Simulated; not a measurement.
# GdO, PBE: a self-consistent calculation at fixed positions

Program: an electronic-structure code (development build), plane waves with its own PAW datasets. The cell is a known structure type with other elements put in, at an estimated volume. It was generated, and needn't be a real material.

## Input

Lengths are in Å, energies in eV and positions fractional. Keys for the starting density, mixing and convergence are left out.

```yaml
crystal:
  lattice:
    - [3.243896, 0.0, 0.0]
    - [0.0, 3.243896, 0.0]
    - [0.0, 0.0, 3.243896]
  atoms:
    - { symbol: Gd, position: [0.0, 0.0, 0.0] }
    - { symbol: O, position: [0.5, 0.5, 0.5] }
kpoints:
  mp_grid: { grid: [6, 6, 6], shift: [0.5, 0.5, 0.5] }
magnetization:
  spin_polarized: false
scf:
  occupations: { method: fermi_dirac, width: 0.0132 }
  lower_state_search: "off"
hamiltonian:
  pseudopotentials: { kind: paw }
  xc: pbe
basis:
  ecutwfc: 420
```

## Result

- Free energy: -9894.0110 eV per cell, -4947.0055 eV per atom (its zero depends on the PAW datasets)
- Energy extrapolated to zero smearing: -9894.0019 eV per cell
- Valence electrons: 24
- k-points at the start of the run: 10
- Spin: not polarised

Electrons near each atom are the smooth valence density's integral over a sphere (radii in Å: Gd 1.40, O 0.95). The spheres may overlap, only waves up to 11 Å⁻¹ are summed, and the values aren't ionic charges.

| Atom | Electrons |
|---|---|
| Gd 1 | 15.87 |
| O 2 | 5.52 |

Long-wave Fourier components of the smooth valence density, as its integral over the cell times exp(-iG·r), in electrons:

| h k l | d, Å | Re | Im |
|---|---|---|---|
| 0 0 1 | 3.244 | 6.51 | 0.00 |
| 0 1 0 | 3.244 | 6.51 | 0.00 |
| 1 0 0 | 3.244 | 6.51 | 0.00 |
| 0 1 1 | 2.294 | 11.6 | 0.00 |
| 0 1 -1 | 2.294 | 11.6 | 0.00 |
| 1 0 1 | 2.294 | 11.6 | 0.00 |
| 1 0 -1 | 2.294 | 11.6 | 0.00 |
| 1 1 0 | 2.294 | 11.6 | 0.00 |
| 1 -1 0 | 2.294 | 11.6 | 0.00 |
| 1 1 1 | 1.873 | 3.35 | 0.00 |
| 1 1 -1 | 1.873 | 3.35 | 0.00 |
| 1 -1 1 | 1.873 | 3.35 | 0.00 |
| 1 -1 -1 | 1.873 | 3.35 | 0.00 |
| 0 0 2 | 1.622 | 6.54 | 0.00 |

A later search on this cell and these settings reached a state 35 meV per atom lower, so the state above isn't the ground state.
